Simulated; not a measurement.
# Sr2Au2Sn2, r2SCAN: a self-consistent calculation at fixed positions

Program: an electronic-structure code (development build), plane waves with its own PAW datasets. The cell is a known structure type with other elements put in, at an estimated volume, with no exact symmetry. It was generated, and needn't be a real material.

## Input

Lengths are in Å, energies in eV and positions fractional. Keys for the starting density, mixing and convergence are left out.

```yaml
crystal:
  lattice:
    - [2.32093518, 4.02606309, 0.01030644]
    - [-2.31752745, 4.02409557, 0.00422249]
    - [0.0110092, 0.01517915, 8.58183334]
  atoms:
    - { symbol: Sr, position: [0.316419, 0.353481, 0.240252] }
    - { symbol: Sr, position: [0.624311, 0.695438, 0.757855] }
    - { symbol: Au, position: [0.002522, 0.989303, 0.999091] }
    - { symbol: Au, position: [0.012543, 0.004246, 0.498704] }
    - { symbol: Sn, position: [0.350082, 0.317037, 0.75146] }
    - { symbol: Sn, position: [0.678819, 0.667423, 0.2502] }
kpoints:
  mp_grid: { grid: [5, 5, 2], shift: [0.0, 0.0, 0.0] }
magnetization:
  spin_polarized: false
scf:
  occupations: { method: fermi_dirac }
  lower_state_search: "off"
hamiltonian:
  pseudopotentials: { kind: paw }
  xc: r2scan
basis:
  ecutwfc: 500
```

## Result

- Free energy: -45510.6958 eV per cell, -7585.1160 eV per atom (its zero depends on the PAW datasets)
- Energy extrapolated to zero smearing: -45510.6124 eV per cell
- Valence electrons: 86
- k-points at the start of the run: 26
- Spin: not polarised

Electrons near each atom are the smooth valence density's integral over a sphere (radii in Å: Sr 1.40, Au 1.40, Sn 1.40). The spheres may overlap, only waves up to 11 Å⁻¹ are summed, and the values aren't ionic charges.

| Atom | Electrons |
|---|---|
| Sr 1 | 8.34 |
| Sr 2 | 8.36 |
| Au 3 | 17.74 |
| Au 4 | 17.71 |
| Sn 5 | 12.42 |
| Sn 6 | 12.41 |

Long-wave Fourier components of the smooth valence density, as its integral over the cell times exp(-iG·r), in electrons:

| h k l | d, Å | Re | Im |
|---|---|---|---|
| 0 0 1 | 8.582 | 1.08 | -0.04 |
| 0 0 2 | 4.291 | -4.06 | 0.48 |
| 1 1 0 | 4.025 | 12.5 | -0.51 |
| 1 0 0 | 4.021 | 11.7 | -1.72 |
| 0 1 0 | 4.018 | 14.0 | 1.03 |
| 1 1 1 | 3.649 | -6.27 | 3.25 |
| 1 0 1 | 3.646 | 6.74 | -2.59 |
| 0 1 -1 | 3.639 | -7.46 | -1.14 |
| 1 1 -1 | 3.639 | 5.74 | 1.30 |
| 0 1 1 | 3.638 | 6.73 | 3.50 |
| 1 0 -1 | 3.635 | -7.42 | 3.90 |
| 1 1 2 | 2.941 | 36.3 | -0.55 |
| 1 0 2 | 2.940 | 35.4 | -0.82 |
| 0 1 -2 | 2.933 | 35.1 | -0.24 |

This state isn't known to be the ground state.
